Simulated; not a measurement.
# Si2OK2Bi2, r2SCAN: a self-consistent calculation at fixed positions

Program: an electronic-structure code (development build), plane waves with its own PAW datasets. The cell is a known structure type with other elements put in, then strained and with its atoms displaced. It was generated, and needn't be a real material.

## Input

Lengths are in Å, energies in eV and positions fractional. Keys for the starting density, mixing and convergence are left out.

```yaml
crystal:
  lattice:
    - [2.81375, 4.751112, 0.106238]
    - [-2.937183, 4.822376, 0.018906]
    - [0.117735, 0.097406, 7.715415]
  atoms:
    - { symbol: Si, position: [0.976606, 0.985016, 0.279758] }
    - { symbol: Si, position: [0.000385, 0.001801, 0.732495] }
    - { symbol: O, position: [0.998461, 0.995283, 0.482563] }
    - { symbol: K, position: [0.324474, 0.328362, 0.503753] }
    - { symbol: K, position: [0.662043, 0.648831, 0.497315] }
    - { symbol: Bi, position: [0.356166, 0.335979, 0.996363] }
    - { symbol: Bi, position: [0.641867, 0.700162, 0.998963] }
kpoints:
  mp_grid: { grid: [4, 4, 3], shift: [0.0, 0.0, 0.0] }
magnetization:
  spin_polarized: false
scf:
  occupations: { method: fermi_dirac }
  lower_state_search: "off"
hamiltonian:
  pseudopotentials: { kind: paw }
  xc: r2scan
basis:
  ecutwfc: 500
```

## Result

- Free energy: -29751.2433 eV per cell, -4250.1776 eV per atom (its zero depends on the PAW datasets)
- Energy extrapolated to zero smearing: -29751.1705 eV per cell
- Valence electrons: 62
- k-points at the start of the run: 26
- Spin: not polarised

Electrons near each atom are the smooth valence density's integral over a sphere (radii in Å: Si 1.40, O 0.95, K 1.40, Bi 1.40). The spheres may overlap, only waves up to 11 Å⁻¹ are summed, and the values aren't ionic charges.

| Atom | Electrons |
|---|---|
| Si 1 | 4.10 |
| Si 2 | 3.00 |
| O 3 | 5.83 |
| K 4 | 7.83 |
| K 5 | 7.83 |
| Bi 6 | 12.72 |
| Bi 7 | 12.72 |

Long-wave Fourier components of the smooth valence density, as its integral over the cell times exp(-iG·r), in electrons:

| h k l | d, Å | Re | Im |
|---|---|---|---|
| 0 0 1 | 7.711 | 4.46 | -0.10 |
| 0 1 0 | 4.984 | -6.55 | 0.92 |
| 1 0 0 | 4.872 | -10.8 | 0.03 |
| 1 1 0 | 4.784 | -6.63 | 1.11 |
| 0 1 -1 | 4.211 | -8.23 | 1.97 |
| 1 0 1 | 4.194 | -12.0 | -0.63 |
| 0 1 1 | 4.161 | -7.01 | 0.60 |
| 1 1 1 | 4.114 | -8.96 | 0.77 |
| 1 0 -1 | 4.047 | -13.0 | 0.78 |
| 1 1 -1 | 4.018 | -9.12 | 2.02 |
| 0 0 2 | 3.855 | 32.7 | 1.76 |
| 1 0 2 | 3.083 | -12.9 | 0.47 |
| 0 1 -2 | 3.069 | -9.48 | -0.52 |
| 1 1 2 | 3.041 | -9.61 | 1.13 |

This state isn't known to be the ground state.
